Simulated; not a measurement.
# Cl2Au5S4P, PBE with spin-orbit coupling: a self-consistent calculation at fixed positions

Program: an electronic-structure code (development build), plane waves with its own PAW datasets. The cell is a known structure type with other elements put in, then strained and with its atoms displaced. It was generated, and needn't be a real material.

## Input

Lengths are in Å, energies in eV and positions fractional. Keys for the starting density, mixing and convergence are left out.

```yaml
crystal:
  lattice:
    - [-7.547555, 0.017116, 0.05472]
    - [-0.046219, 0.048214, 6.367162]
    - [-0.035981, 5.4743, 3.226507]
  atoms:
    - { symbol: Cl, position: [0.513597, 0.262716, 0.678638] }
    - { symbol: Cl, position: [0.498482, 0.945335, 0.327678] }
    - { symbol: Au, position: [0.771428, 0.702084, 0.377797] }
    - { symbol: Au, position: [0.230253, 0.079335, 0.612903] }
    - { symbol: Au, position: [0.219975, 0.685588, 0.388976] }
    - { symbol: Au, position: [0.774281, 0.066276, 0.618654] }
    - { symbol: S, position: [0.991556, 0.111152, 0.313913] }
    - { symbol: S, position: [0.015368, 0.431034, 0.706256] }
    - { symbol: Au, position: [0.500193, 0.423411, 0.002809] }
    - { symbol: S, position: [0.785345, 0.625874, 0.004418] }
    - { symbol: S, position: [0.227856, 0.65442, 0.999364] }
    - { symbol: P, position: [0.001283, 0.465539, 0.980871] }
kpoints:
  mp_grid: { grid: [3, 4, 4], shift: [0.5, 0.5, 0.5] }
magnetization:
  noncollinear: true
  spin_orbit: true
scf:
  occupations: { method: fermi_dirac, width: 0.0334 }
hamiltonian:
  pseudopotentials: { kind: paw_fr }
  xc: pbe
basis:
  ecutwfc: 420
```

## Result

- Free energy: -72455.4517 eV per cell, -6037.9543 eV per atom (its zero depends on the PAW datasets)
- Energy extrapolated to zero smearing: -72455.4517 eV per cell
- Valence electrons: 138
- k-points at the start of the run: 24
- Spin: spinor wavefunctions, with every site's spin moment under 0.01 μB

Electrons near each atom are the smooth valence density's integral over a sphere (radii in Å: Cl 1.28, Au 1.40, S 1.32, P 1.39). The spheres may overlap, only waves up to 11 Å⁻¹ are summed, and the values aren't ionic charges.

| Atom | Electrons |
|---|---|
| Cl 1 | 6.21 |
| Cl 2 | 6.20 |
| Au 3 | 17.67 |
| Au 4 | 17.69 |
| Au 5 | 17.74 |
| Au 6 | 17.77 |
| S 7 | 5.40 |
| S 8 | 5.72 |
| Au 9 | 17.70 |
| S 10 | 5.58 |
| S 11 | 5.41 |
| P 12 | 5.81 |

Long-wave Fourier components of the smooth valence density, as its integral over the cell times exp(-iG·r), in electrons:

| h k l | d, Å | Re | Im |
|---|---|---|---|
| 1 0 0 | 7.547 | -3.08 | 0.25 |
| 0 1 1 | 5.534 | -3.84 | 4.52 |
| 0 1 0 | 5.461 | -1.57 | 6.24 |
| 0 0 1 | 5.450 | -27.5 | 0.21 |
| 1 1 1 | 4.495 | 8.30 | 5.58 |
| 1 1 0 | 4.446 | 5.72 | 11.0 |
| 1 -1 -1 | 4.432 | 6.65 | -7.90 |
| 1 0 1 | 4.428 | -14.6 | 1.03 |
| 1 0 -1 | 4.409 | -16.1 | 0.56 |
| 1 -1 0 | 4.403 | 7.44 | -7.33 |
| 2 0 0 | 3.773 | -27.1 | -1.14 |
| 0 2 1 | 3.183 | 9.31 | 48.8 |
| 0 1 2 | 3.176 | -52.5 | -21.0 |
| 2 1 1 | 3.139 | -20.0 | -29.7 |

This state isn't known to be the ground state.
